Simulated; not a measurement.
# B2Co3Cd, PBE: a self-consistent calculation at fixed positions

Program: an electronic-structure code (development build), plane waves with its own PAW datasets. The cell is a known structure type with other elements put in, then strained and with its atoms displaced. It was generated, and needn't be a real material.

## Input

Lengths are in Å, energies in eV and positions fractional. Keys for the starting density, mixing and convergence are left out.

```yaml
crystal:
  lattice:
    - [5.145596, 0.138382, -0.072245]
    - [2.452824, -4.456099, 0.088737]
    - [0.103187, 0.084209, -2.945445]
  atoms:
    - { symbol: B, position: [0.279094, 0.381308, 0.990633] }
    - { symbol: B, position: [0.671698, 0.644036, 0.976188] }
    - { symbol: Co, position: [0.46062, 0.49832, 0.50499] }
    - { symbol: Co, position: [0.002662, 0.474235, 0.503227] }
    - { symbol: Co, position: [0.473142, 0.991311, 0.461756] }
    - { symbol: Cd, position: [0.019503, 0.070634, 0.963544] }
kpoints:
  mp_grid: { grid: [4, 4, 6], shift: [0.0, 0.0, 0.0] }
magnetization:
  spin_polarized: false
scf:
  occupations: { method: fermi_dirac }
  lower_state_search: "off"
hamiltonian:
  pseudopotentials: { kind: paw }
  xc: pbe
basis:
  ecutwfc: 420
```

## Result

- Free energy: -23943.6781 eV per cell, -3990.6130 eV per atom (its zero depends on the PAW datasets)
- Energy extrapolated to zero smearing: -23943.5889 eV per cell
- Valence electrons: 77
- k-points at the start of the run: 52
- Spin: not polarised

Electrons near each atom are the smooth valence density's integral over a sphere (radii in Å: B 1.15, Co 1.39, Cd 1.40). The spheres may overlap, only waves up to 11 Å⁻¹ are summed, and the values aren't ionic charges.

| Atom | Electrons |
|---|---|
| B 1 | 3.23 |
| B 2 | 2.87 |
| Co 3 | 17.22 |
| Co 4 | 17.49 |
| Co 5 | 16.91 |
| Cd 6 | 18.94 |

Long-wave Fourier components of the smooth valence density, as its integral over the cell times exp(-iG·r), in electrons:

| h k l | d, Å | Re | Im |
|---|---|---|---|
| 1 0 0 | 4.565 | 0.92 | -8.63 |
| 0 1 0 | 4.515 | -2.55 | -8.58 |
| 1 1 0 | 4.369 | -2.75 | -10.5 |
| 0 0 1 | 2.940 | -21.6 | 0.99 |
| 1 -1 0 | 2.657 | 1.70 | 7.94 |
| 2 1 0 | 2.567 | 0.21 | -9.83 |
| 1 0 1 | 2.554 | 21.3 | 8.55 |
| 1 2 0 | 2.541 | -2.94 | -12.9 |
| 0 1 -1 | 2.528 | 19.3 | -2.42 |
| 1 1 1 | 2.455 | 20.3 | 0.00 |
| 1 1 -1 | 2.424 | 18.4 | -9.57 |
| 0 1 1 | 2.405 | 21.2 | -4.34 |
| 1 0 -1 | 2.398 | 20.6 | -1.68 |
| 2 0 0 | 2.283 | 39.2 | 5.22 |

This state isn't known to be the ground state.
